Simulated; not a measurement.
# As3SnPd, PBEsol: a self-consistent calculation at fixed positions

Program: an electronic-structure code (development build), plane waves with its own PAW datasets. The cell is a known structure type with other elements put in, at an estimated volume. It was generated, and needn't be a real material.

## Input

Lengths are in Å, energies in eV and positions fractional. Keys for the starting density, mixing and convergence are left out.

```yaml
crystal:
  lattice:
    - [4.614719, 0.0, 0.0]
    - [0.0, 4.614719, 0.0]
    - [0.0, 0.0, 4.614719]
  atoms:
    - { symbol: As, position: [0.5, 0.0, 0.0] }
    - { symbol: As, position: [0.0, 0.5, 0.0] }
    - { symbol: As, position: [0.0, 0.0, 0.5] }
    - { symbol: Sn, position: [0.5, 0.5, 0.5] }
    - { symbol: Pd, position: [0.0, 0.0, 0.0] }
kpoints:
  mp_grid: { grid: [4, 4, 4], shift: [0.5, 0.5, 0.5] }
magnetization:
  spin_polarized: false
scf:
  occupations: { method: gaussian, width: 0.2198 }
  lower_state_search: "off"
hamiltonian:
  pseudopotentials: { kind: paw }
  xc: pbesol
basis:
  ecutwfc: 420
```

## Result

- Free energy: -27292.6458 eV per cell, -5458.5292 eV per atom (its zero depends on the PAW datasets)
- Energy extrapolated to zero smearing: -27292.5890 eV per cell
- Valence electrons: 77
- k-points at the start of the run: 4
- Spin: not polarised

Electrons near each atom are the smooth valence density's integral over a sphere (radii in Å: As 1.40, Sn 1.40, Pd 1.40). The spheres may overlap, only waves up to 11 Å⁻¹ are summed, and the values aren't ionic charges.

| Atom | Electrons |
|---|---|
| As 1 | 14.17 |
| As 2 | 14.17 |
| As 3 | 14.17 |
| Sn 4 | 12.04 |
| Pd 5 | 18.20 |

Long-wave Fourier components of the smooth valence density, as its integral over the cell times exp(-iG·r), in electrons:

| h k l | d, Å | Re | Im |
|---|---|---|---|
| 0 0 1 | 4.615 | 16.3 | 0.00 |
| 0 1 0 | 4.615 | 16.3 | 0.00 |
| 1 0 0 | 4.615 | 16.3 | 0.00 |
| 0 1 1 | 3.263 | 10.4 | 0.00 |
| 0 1 -1 | 3.263 | 10.4 | 0.00 |
| 1 0 1 | 3.263 | 10.4 | 0.00 |
| 1 0 -1 | 3.263 | 10.4 | 0.00 |
| 1 1 0 | 3.263 | 10.4 | 0.00 |
| 1 -1 0 | 3.263 | 10.4 | 0.00 |
| 1 1 1 | 2.664 | -24.3 | 0.00 |
| 1 1 -1 | 2.664 | -24.3 | 0.00 |
| 1 -1 1 | 2.664 | -24.3 | 0.00 |
| 1 -1 -1 | 2.664 | -24.3 | 0.00 |
| 0 0 2 | 2.307 | 39.7 | 0.00 |

This state isn't known to be the ground state.
